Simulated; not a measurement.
# Pt4In2Sr4, a composed functional: a self-consistent calculation at fixed positions

Program: an electronic-structure code (development build), plane waves with its own PAW datasets. The cell is strained, with displaced atoms. It was generated, and needn't be a real material.

## Input

Lengths are in Å, energies in eV and positions fractional. Keys for the starting density, mixing and convergence are left out.

```yaml
crystal:
  lattice:
    - [5.277244, 3.009622, 0.016535]
    - [5.298788, -3.046552, 0.005877]
    - [1.930865, -0.021189, -8.252078]
  atoms:
    - { symbol: Pt, position: [0.287931, 0.998968, 0.990483] }
    - { symbol: Pt, position: [0.026196, 0.716526, 0.497274] }
    - { symbol: Pt, position: [0.762351, 0.987497, 0.978803] }
    - { symbol: Pt, position: [0.014983, 0.244202, 0.506373] }
    - { symbol: In, position: [0.127561, 0.875125, 0.761991] }
    - { symbol: In, position: [0.877413, 0.12163, 0.237765] }
    - { symbol: Sr, position: [0.500797, 0.211815, 0.65482] }
    - { symbol: Sr, position: [0.771776, 0.52427, 0.845735] }
    - { symbol: Sr, position: [0.505673, 0.816574, 0.345177] }
    - { symbol: Sr, position: [0.194688, 0.524428, 0.153028] }
kpoints:
  mp_grid: { grid: [4, 4, 2], shift: [0.0, 0.5, 0.0] }
magnetization:
  spin_polarized: false
scf:
  occupations: { method: cold, width: 0.1412 }
  lower_state_search: "off"
hamiltonian:
  pseudopotentials: { kind: paw }
  xc:
    exchange: { pbe: { weight: 1.0, kappa: 0.637, mu: 0.1444 } }
    correlation: { pbe: { weight: 1.0, beta: 0.0348 } }
basis:
  ecutwfc: 420
```

## Result

- Free energy: -74842.9843 eV per cell, -7484.2984 eV per atom (its zero depends on the PAW datasets)
- Energy extrapolated to zero smearing: -74842.9836 eV per cell
- Valence electrons: 138
- k-points at the start of the run: 16
- Spin: not polarised

Electrons near each atom are the smooth valence density's integral over a sphere (radii in Å: Pt 1.40, In 1.40, Sr 1.40). The spheres may overlap, only waves up to 11 Å⁻¹ are summed, and the values aren't ionic charges.

| Atom | Electrons |
|---|---|
| Pt 1 | 16.92 |
| Pt 2 | 16.87 |
| Pt 3 | 17.01 |
| Pt 4 | 16.89 |
| In 5 | 11.71 |
| In 6 | 11.53 |
| Sr 7 | 8.06 |
| Sr 8 | 8.05 |
| Sr 9 | 8.04 |
| Sr 10 | 8.06 |

Long-wave Fourier components of the smooth valence density, as its integral over the cell times exp(-iG·r), in electrons:

| h k l | d, Å | Re | Im |
|---|---|---|---|
| 0 0 1 | 8.256 | 1.73 | 3.67 |
| 0 1 0 | 5.235 | 33.1 | 2.95 |
| 1 0 0 | 5.207 | 31.6 | -3.12 |
| 1 1 0 | 5.151 | 7.63 | 1.01 |
| 1 1 1 | 4.895 | 0.74 | 0.51 |
| 0 1 1 | 4.677 | 19.6 | 4.73 |
| 1 0 1 | 4.643 | -18.0 | 2.93 |
| 0 1 -1 | 4.203 | 24.4 | 1.11 |
| 1 0 -1 | 4.199 | -22.4 | 4.86 |
| 0 0 2 | 4.128 | 26.4 | 4.58 |
| 1 1 -1 | 3.985 | 0.09 | -0.26 |
| 1 1 2 | 3.648 | -2.44 | -1.93 |
| 0 1 2 | 3.445 | -0.63 | 5.60 |
| 1 0 2 | 3.425 | 3.57 | -4.96 |

This state isn't known to be the ground state.
